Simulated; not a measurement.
# O3PbTi, a composed functional: a self-consistent calculation at fixed positions

Program: an electronic-structure code (development build), plane waves with its own PAW datasets. The cell is strained, with displaced atoms. It was generated, and needn't be a real material.

## Input

Lengths are in Å, energies in eV and positions fractional. Keys for the starting density, mixing and convergence are left out.

```yaml
crystal:
  lattice:
    - [3.87065307, -0.00311555, 0.0144309]
    - [-0.00311555, 3.83926843, 0.04719023]
    - [0.01528443, 0.04998134, 4.08863592]
  atoms:
    - { symbol: O, position: [0.498362, 0.98931303, 0.6161081] }
    - { symbol: O, position: [0.99715665, 0.49417993, 0.60686556] }
    - { symbol: O, position: [0.49398346, 0.4936728, 0.13698428] }
    - { symbol: Pb, position: [0.99703482, 0.99797953, 0.99500422] }
    - { symbol: Ti, position: [0.50391138, 0.50167929, 0.53053612], spin: 1.0 }
kpoints:
  mp_grid: { grid: [3, 3, 3], shift: [0, 0, 0] }
magnetization:
  spin_polarized: true
scf:
  occupations: { method: fermi_dirac }
hamiltonian:
  pseudopotentials: { kind: paw }
  xc:
    exchange: hjs_pbesol
    correlation: pbesol
    exx: { coeff: 0.254, omega: 0.292 }
basis:
  ecutwfc: 420
```

## Result

The hybrid ran on the mesh above. Its free energy and density were then corrected to a 5×5×5 mesh, by adding the change that a PBEsol run showed between the two meshes.

- Free energy: -15970.7984 eV per cell, -3194.1597 eV per atom (its zero depends on the PAW datasets)
- Valence electrons: 44
- k-points at the start of the run: 14
- Spin: collinear, with every site's spin moment under 0.01 μB

Electrons near each atom are the smooth valence density's integral over a sphere (radii in Å: O 0.95, Pb 1.40, Ti 1.40). The spheres may overlap, only waves up to 11 Å⁻¹ are summed, and the values aren't ionic charges.

| Atom | Electrons |
|---|---|
| O 1 | 5.77 |
| O 2 | 5.77 |
| O 3 | 5.86 |
| Pb 4 | 11.85 |
| Ti 5 | 12.75 |

Long-wave Fourier components of the smooth valence density, as the integral over the cell of the density times exp(-iG·r), in electrons:

| h k l | d, Å | Re | Im |
|---|---|---|---|
| 0 0 1 | 4.088 | -3.61 | 4.67 |
| 1 0 0 | 3.871 | -4.30 | 0.23 |
| 0 1 0 | 3.838 | -4.31 | 0.17 |
| 0 1 1 | 2.833 | 10.8 | 2.21 |
| 1 0 1 | 2.821 | 10.5 | 1.83 |
| 1 0 -1 | 2.800 | 10.8 | -2.15 |
| 0 1 -1 | 2.764 | 11.1 | -2.52 |
| 1 -1 0 | 2.728 | 9.09 | 0.26 |
| 1 1 0 | 2.723 | 9.07 | -0.26 |
| 1 1 1 | 2.290 | 8.28 | -5.30 |
| 1 -1 -1 | 2.282 | 7.86 | 6.09 |
| 1 -1 1 | 2.256 | 7.39 | -6.22 |
| 1 1 -1 | 2.243 | 6.92 | 6.95 |
| 0 0 2 | 2.044 | 9.49 | -10.9 |

This state isn't known to be the ground state. A hybrid can settle in a wrong state on a partly filled d or f shell, so these values are doubtful.
